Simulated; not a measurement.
# Bi2Cu2O6, r2SCAN +U: a self-consistent calculation at fixed positions

Program: an electronic-structure code (development build), plane waves with its own PAW datasets. The cell is a known structure type with other elements put in, at an estimated volume. It was generated, and needn't be a real material.

## Input

Lengths are in Å, energies in eV and positions fractional. Keys for the starting density, mixing and convergence are left out.

```yaml
crystal:
  lattice:
    - [5.732145, 0.0, 0.0]
    - [-2.866072, 4.964197, 0.0]
    - [-2.866072, 1.654732, 4.757392]
  atoms:
    - { symbol: Bi, position: [0.0, 0.0, 0.0] }
    - { symbol: Bi, position: [0.5, 0.5, 0.5] }
    - { symbol: Cu, position: [0.22153, 0.77847, 0.66459], spin: 1.0 }
    - { symbol: Cu, position: [0.72153, 0.27847, 0.16459], spin: -1.0 }
    - { symbol: O, position: [0.40139, 0.06401, 0.85957] }
    - { symbol: O, position: [0.93599, 0.47781, 0.85957] }
    - { symbol: O, position: [0.52219, 0.59861, 0.85957] }
    - { symbol: O, position: [0.43599, 0.09861, 0.35957] }
    - { symbol: O, position: [0.02219, 0.56401, 0.35957] }
    - { symbol: O, position: [0.90139, 0.97781, 0.35957] }
kpoints:
  mp_grid: { grid: [4, 4, 4], shift: [0.0, 0.0, 0.0] }
magnetization:
  spin_polarized: true
scf:
  occupations: { method: methfessel_paxton, width: 0.0246 }
hamiltonian:
  pseudopotentials: { kind: paw }
  xc: r2scan
  hubbard:
    projectors: all-electron-ortho-atomic
    sites: [{ species: Cu, l: d, u_eff: 1.88 }]
    double_counting: amf
basis:
  ecutwfc: 500
```

## Result

- Free energy: -41489.0643 eV per cell, -4148.9064 eV per atom (its zero depends on the PAW datasets)
- Energy extrapolated to zero smearing: -41489.0643 eV per cell
- Valence electrons: 104
- k-points at the start of the run: 14
- Spin: collinear
- Total spin moment of the cell: about 0.0 μB

Electrons near each atom are the smooth valence density's integral over a sphere (radii in Å: Bi 1.40, Cu 1.40, O 0.95). The spheres may overlap, only waves up to 11 Å⁻¹ are summed, and the values aren't ionic charges. The spin moments are the program's own, from other spheres that don't overlap.

| Atom | Electrons | Spin moment, μB |
|---|---|---|
| Bi 1 | 12.51 | 0.00 |
| Bi 2 | 12.51 | 0.00 |
| Cu 3 | 18.63 | 0.88 |
| Cu 4 | 18.63 | -0.88 |
| O 5 | 5.59 | 0.07 |
| O 6 | 5.59 | 0.07 |
| O 7 | 5.59 | 0.07 |
| O 8 | 5.59 | -0.07 |
| O 9 | 5.59 | -0.07 |
| O 10 | 5.59 | -0.07 |

Long-wave Fourier components of the smooth valence density, as its integral over the cell times exp(-iG·r), in electrons:

| h k l | d, Å | Re | Im |
|---|---|---|---|
| 0 1 1 | 4.075 | -16.0 | -17.9 |
| 1 0 -1 | 4.075 | -16.0 | 17.9 |
| 1 -1 0 | 4.075 | -16.0 | -17.9 |
| 0 1 -1 | 2.897 | 31.8 | -12.3 |
| 1 0 1 | 2.897 | 31.8 | 12.3 |
| 1 -1 -2 | 2.897 | 31.8 | -12.3 |
| 1 1 0 | 2.866 | 33.3 | 0.00 |
| 1 -2 -1 | 2.866 | 33.3 | 0.00 |
| 2 -1 -1 | 2.866 | 33.3 | 0.00 |
| 1 1 -1 | 2.455 | -8.42 | -6.88 |
| 1 -2 0 | 2.455 | 8.42 | -6.88 |
| 1 1 1 | 2.455 | 8.42 | -6.88 |
| 1 -2 -2 | 2.455 | -8.42 | -6.88 |
| 2 -1 0 | 2.455 | -8.42 | 6.88 |

This state isn't known to be the ground state.
